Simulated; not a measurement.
# Ba2FeMoO6, r2SCAN: a self-consistent calculation at fixed positions

Program: an electronic-structure code (development build), plane waves with its own PAW datasets. The cell is strained, with displaced atoms. It was generated, and needn't be a real material.

## Input

Lengths are in Å, energies in eV and positions fractional. Keys for the starting density, mixing and convergence are left out.

```yaml
crystal:
  lattice:
    - [0.009661, 3.989376, 4.036]
    - [4.064192, -0.019583, 4.065243]
    - [4.038211, 3.992638, 0.006399]
  atoms:
    - { symbol: Ba, position: [0.270441, 0.245466, 0.225343] }
    - { symbol: Ba, position: [0.774629, 0.794404, 0.727969] }
    - { symbol: Fe, position: [0.49958, 0.504312, 0.479018] }
    - { symbol: Mo, position: [0.996331, 0.02469, 0.019106] }
    - { symbol: O, position: [0.750693, 0.292998, 0.212996] }
    - { symbol: O, position: [0.236986, 0.736419, 0.258759] }
    - { symbol: O, position: [0.269994, 0.74665, 0.7383] }
    - { symbol: O, position: [0.740179, 0.262056, 0.759983] }
    - { symbol: O, position: [0.224795, 0.233256, 0.780406] }
    - { symbol: O, position: [0.761927, 0.765649, 0.251903] }
kpoints:
  mp_grid: { grid: [4, 4, 4], shift: [0.5, 0.5, 0.5] }
magnetization:
  spin_polarized: false
scf:
  occupations: { method: gaussian, width: 0.1165 }
  lower_state_search: "off"
hamiltonian:
  pseudopotentials: { kind: paw }
  xc: r2scan
basis:
  ecutwfc: 500
```

## Result

- Free energy: -24801.2968 eV per cell, -2480.1297 eV per atom (its zero depends on the PAW datasets)
- Energy extrapolated to zero smearing: -24801.2968 eV per cell
- Valence electrons: 86
- k-points at the start of the run: 32
- Spin: not polarised

Electrons near each atom are the smooth valence density's integral over a sphere (radii in Å: Ba 1.40, Fe 1.40, Mo 1.40, O 0.95). The spheres may overlap, only waves up to 11 Å⁻¹ are summed, and the values aren't ionic charges.

| Atom | Electrons |
|---|---|
| Ba 1 | 7.42 |
| Ba 2 | 7.42 |
| Fe 3 | 15.95 |
| Mo 4 | 13.56 |
| O 5 | 5.78 |
| O 6 | 5.76 |
| O 7 | 5.65 |
| O 8 | 5.69 |
| O 9 | 5.82 |
| O 10 | 5.69 |

Long-wave Fourier components of the smooth valence density, as its integral over the cell times exp(-iG·r), in electrons:

| h k l | d, Å | Re | Im |
|---|---|---|---|
| 0 1 0 | 4.684 | -2.77 | -1.14 |
| 1 1 1 | 4.653 | -3.20 | -3.59 |
| 0 0 1 | 4.644 | -1.23 | -2.87 |
| 1 0 0 | 4.639 | -2.35 | 0.30 |
| 1 1 0 | 4.047 | 22.7 | -0.43 |
| 0 1 1 | 4.046 | 21.8 | -3.37 |
| 1 0 1 | 4.001 | 21.8 | 0.89 |
| 1 2 1 | 2.874 | 14.9 | -1.37 |
| 0 1 -1 | 2.853 | 14.9 | -7.45 |
| 1 -1 0 | 2.851 | 15.5 | 0.76 |
| 1 0 -1 | 2.849 | 15.5 | -0.35 |
| 1 1 2 | 2.839 | 14.5 | -1.83 |
| 2 1 1 | 2.837 | 15.2 | -3.48 |
| 1 2 0 | 2.449 | -11.0 | -0.39 |

This state isn't known to be the ground state.
